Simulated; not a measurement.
# PbAu3, PBE with spin-orbit coupling: a self-consistent calculation at fixed positions

Program: an electronic-structure code (development build), plane waves with its own PAW datasets. The cell is a known structure type with other elements put in, then strained and with its atoms displaced. It was generated, and needn't be a real material.

## Input

Lengths are in Å, energies in eV and positions fractional. Keys for the starting density, mixing and convergence are left out.

```yaml
crystal:
  lattice:
    - [4.150314, -0.001161, -0.052775]
    - [-0.001161, 4.276408, -0.043044]
    - [-0.052775, -0.043044, 4.242355]
  atoms:
    - { symbol: Pb, position: [0.045864, 0.0056, 0.974828] }
    - { symbol: Au, position: [0.047442, 0.481299, 0.521559] }
    - { symbol: Au, position: [0.411496, 0.951522, 0.44723] }
    - { symbol: Au, position: [0.449523, 0.551635, 0.020317] }
kpoints:
  mp_grid: { grid: [4, 4, 4], shift: [0.0, 0.5, 0.5] }
magnetization:
  noncollinear: true
  spin_orbit: true
scf:
  occupations: { method: cold, width: 0.0148 }
hamiltonian:
  pseudopotentials: { kind: paw_fr }
  xc: pbe
basis:
  ecutwfc: 420
```

## Result

- Free energy: -51502.5577 eV per cell, -12875.6394 eV per atom (its zero depends on the PAW datasets)
- Energy extrapolated to zero smearing: -51502.5577 eV per cell
- Valence electrons: 71
- k-points at the start of the run: 32
- Spin: spinor wavefunctions, with every site's spin moment under 0.01 μB

Electrons near each atom are the smooth valence density's integral over a sphere (radii in Å: Pb 1.40, Au 1.40). The spheres may overlap, only waves up to 11 Å⁻¹ are summed, and the values aren't ionic charges.

| Atom | Electrons |
|---|---|
| Pb 1 | 12.36 |
| Au 2 | 18.01 |
| Au 3 | 18.18 |
| Au 4 | 18.08 |

Long-wave Fourier components of the smooth valence density, as its integral over the cell times exp(-iG·r), in electrons:

| h k l | d, Å | Re | Im |
|---|---|---|---|
| 0 1 0 | 4.276 | -4.65 | 7.06 |
| 0 0 1 | 4.241 | -4.12 | -3.12 |
| 1 0 0 | 4.149 | -2.90 | -19.3 |
| 0 1 -1 | 3.042 | -4.52 | 4.19 |
| 1 0 -1 | 3.004 | -3.93 | -3.76 |
| 0 1 1 | 2.981 | -0.76 | -1.13 |
| 1 -1 0 | 2.979 | -5.40 | 6.95 |
| 1 1 0 | 2.976 | -0.31 | -9.16 |
| 1 0 1 | 2.929 | -7.20 | 10.6 |
| 1 1 -1 | 2.474 | 32.5 | 2.82 |
| 1 -1 -1 | 2.442 | 30.5 | 0.93 |
| 1 -1 1 | 2.433 | 29.6 | 4.39 |
| 1 1 1 | 2.400 | 26.8 | 3.54 |
| 0 2 0 | 2.138 | 25.1 | 1.23 |

This state isn't known to be the ground state.
